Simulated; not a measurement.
# F4Cl4Sn4, PBE: a self-consistent calculation at fixed positions

Program: an electronic-structure code (development build), plane waves with its own PAW datasets. The cell is strained, with displaced atoms. It was generated, and needn't be a real material.

## Input

Lengths are in Å, energies in eV and positions fractional. Keys for the starting density, mixing and convergence are left out.

```yaml
crystal:
  lattice:
    - [6.232188, 0.050682, -0.011962]
    - [0.036113, 4.43179, -0.05926]
    - [-0.019793, -0.137608, 10.252778]
  atoms:
    - { symbol: F, position: [0.492288, 0.208138, 0.514552] }
    - { symbol: F, position: [0.101639, 0.751074, 0.995146] }
    - { symbol: F, position: [0.952722, 0.262075, 0.996772] }
    - { symbol: F, position: [0.557496, 0.766372, 0.513306] }
    - { symbol: Cl, position: [0.401052, 0.222069, 0.884596] }
    - { symbol: Cl, position: [0.126673, 0.769889, 0.336532] }
    - { symbol: Cl, position: [0.864479, 0.236413, 0.650603] }
    - { symbol: Cl, position: [0.588402, 0.703699, 0.092544] }
    - { symbol: Sn, position: [0.226152, 0.215676, 0.076434] }
    - { symbol: Sn, position: [0.254532, 0.700797, 0.593753] }
    - { symbol: Sn, position: [0.717599, 0.226847, 0.417338] }
    - { symbol: Sn, position: [0.777283, 0.71073, 0.923356] }
kpoints:
  mp_grid: { grid: [3, 4, 2], shift: [0.5, 0.5, 0.0] }
magnetization:
  spin_polarized: false
scf:
  occupations: { method: fermi_dirac }
  lower_state_search: "off"
hamiltonian:
  pseudopotentials: { kind: paw }
  xc: pbe
basis:
  ecutwfc: 420
```

## Result

- Free energy: -31651.5192 eV per cell, -2637.6266 eV per atom (its zero depends on the PAW datasets)
- Energy extrapolated to zero smearing: -31651.5192 eV per cell
- Valence electrons: 112
- k-points at the start of the run: 12
- Spin: not polarised

Electrons near each atom are the smooth valence density's integral over a sphere (radii in Å: F 0.96, Cl 1.28, Sn 1.40). The spheres may overlap, only waves up to 11 Å⁻¹ are summed, and the values aren't ionic charges.

| Atom | Electrons |
|---|---|
| F 1 | 6.90 |
| F 2 | 6.71 |
| F 3 | 6.78 |
| F 4 | 6.72 |
| Cl 5 | 6.34 |
| Cl 6 | 6.14 |
| Cl 7 | 6.19 |
| Cl 8 | 6.44 |
| Sn 9 | 12.46 |
| Sn 10 | 11.92 |
| Sn 11 | 12.68 |
| Sn 12 | 12.37 |

Long-wave Fourier components of the smooth valence density, as its integral over the cell times exp(-iG·r), in electrons:

| h k l | d, Å | Re | Im |
|---|---|---|---|
| 0 0 1 | 10.250 | 4.23 | 2.76 |
| 1 0 0 | 6.231 | -1.81 | -0.34 |
| 1 0 -1 | 5.333 | 19.6 | -4.16 |
| 1 0 1 | 5.316 | 15.7 | -5.24 |
| 0 0 2 | 5.125 | 46.4 | -2.06 |
| 0 1 0 | 4.430 | 0.38 | -0.44 |
| 0 1 -1 | 4.107 | 2.87 | 4.29 |
| 0 1 1 | 4.027 | -8.32 | -2.10 |
| 1 0 -2 | 3.965 | 16.2 | 0.92 |
| 1 0 2 | 3.951 | -26.1 | 3.37 |
| 1 1 0 | 3.639 | 2.72 | -0.12 |
| 1 -1 0 | 3.583 | -6.13 | -2.52 |
| 1 1 -1 | 3.455 | -26.5 | -9.01 |
| 0 0 3 | 3.417 | 9.26 | 4.07 |

This state isn't known to be the ground state.
